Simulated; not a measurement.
# BW3La, PBE with spin-orbit coupling: a self-consistent calculation at fixed positions

Program: an electronic-structure code (development build), plane waves with its own PAW datasets. The cell is a known structure type with other elements put in, at an estimated volume. It was generated, and needn't be a real material.

## Input

Lengths are in Å, energies in eV and positions fractional. Keys for the starting density, mixing and convergence are left out.

```yaml
crystal:
  lattice:
    - [4.336201, 0.0, 0.0]
    - [0.0, 4.336201, 0.0]
    - [0.0, 0.0, 4.336201]
  atoms:
    - { symbol: B, position: [0.5, 0.5, 0.5] }
    - { symbol: W, position: [0.0, 0.5, 0.5] }
    - { symbol: W, position: [0.5, 0.0, 0.5] }
    - { symbol: W, position: [0.5, 0.5, 0.0] }
    - { symbol: La, position: [0.0, 0.0, 0.0] }
kpoints:
  mp_grid: { grid: [4, 4, 4], shift: [0.0, 0.0, 0.0] }
magnetization:
  noncollinear: true
  spin_orbit: true
scf:
  occupations: { method: fermi_dirac }
hamiltonian:
  pseudopotentials: { kind: paw_fr }
  xc: pbe
basis:
  ecutwfc: 420
```

## Result

- Free energy: -37636.3262 eV per cell, -7527.2652 eV per atom (its zero depends on the PAW datasets)
- Energy extrapolated to zero smearing: -37636.2347 eV per cell
- Valence electrons: 56
- k-points at the start of the run: 10
- Spin: spinor wavefunctions, with every site's spin moment under 0.01 μB

Electrons near each atom are the smooth valence density's integral over a sphere (radii in Å: B 1.15, W 1.40, La 1.40). The spheres may overlap, only waves up to 11 Å⁻¹ are summed, and the values aren't ionic charges.

| Atom | Electrons |
|---|---|
| B 1 | 3.65 |
| W 2 | 12.56 |
| W 3 | 12.56 |
| W 4 | 12.56 |
| La 5 | 8.63 |

Long-wave Fourier components of the smooth valence density, as its integral over the cell times exp(-iG·r), in electrons:

| h k l | d, Å | Re | Im |
|---|---|---|---|
| 0 0 1 | 4.336 | -5.60 | 0.00 |
| 0 1 0 | 4.336 | -5.60 | 0.00 |
| 1 0 0 | 4.336 | -5.60 | 0.00 |
| 0 1 1 | 3.066 | -1.75 | 0.00 |
| 0 1 -1 | 3.066 | -1.75 | 0.00 |
| 1 0 1 | 3.066 | -1.75 | 0.00 |
| 1 0 -1 | 3.066 | -1.75 | 0.00 |
| 1 1 0 | 3.066 | -1.75 | 0.00 |
| 1 -1 0 | 3.066 | -1.75 | 0.00 |
| 1 1 1 | 2.503 | 18.9 | 0.00 |
| 1 1 -1 | 2.503 | 18.9 | 0.00 |
| 1 -1 1 | 2.503 | 18.9 | 0.00 |
| 1 -1 -1 | 2.503 | 18.9 | 0.00 |
| 0 0 2 | 2.168 | 16.2 | 0.00 |

This state isn't known to be the ground state.
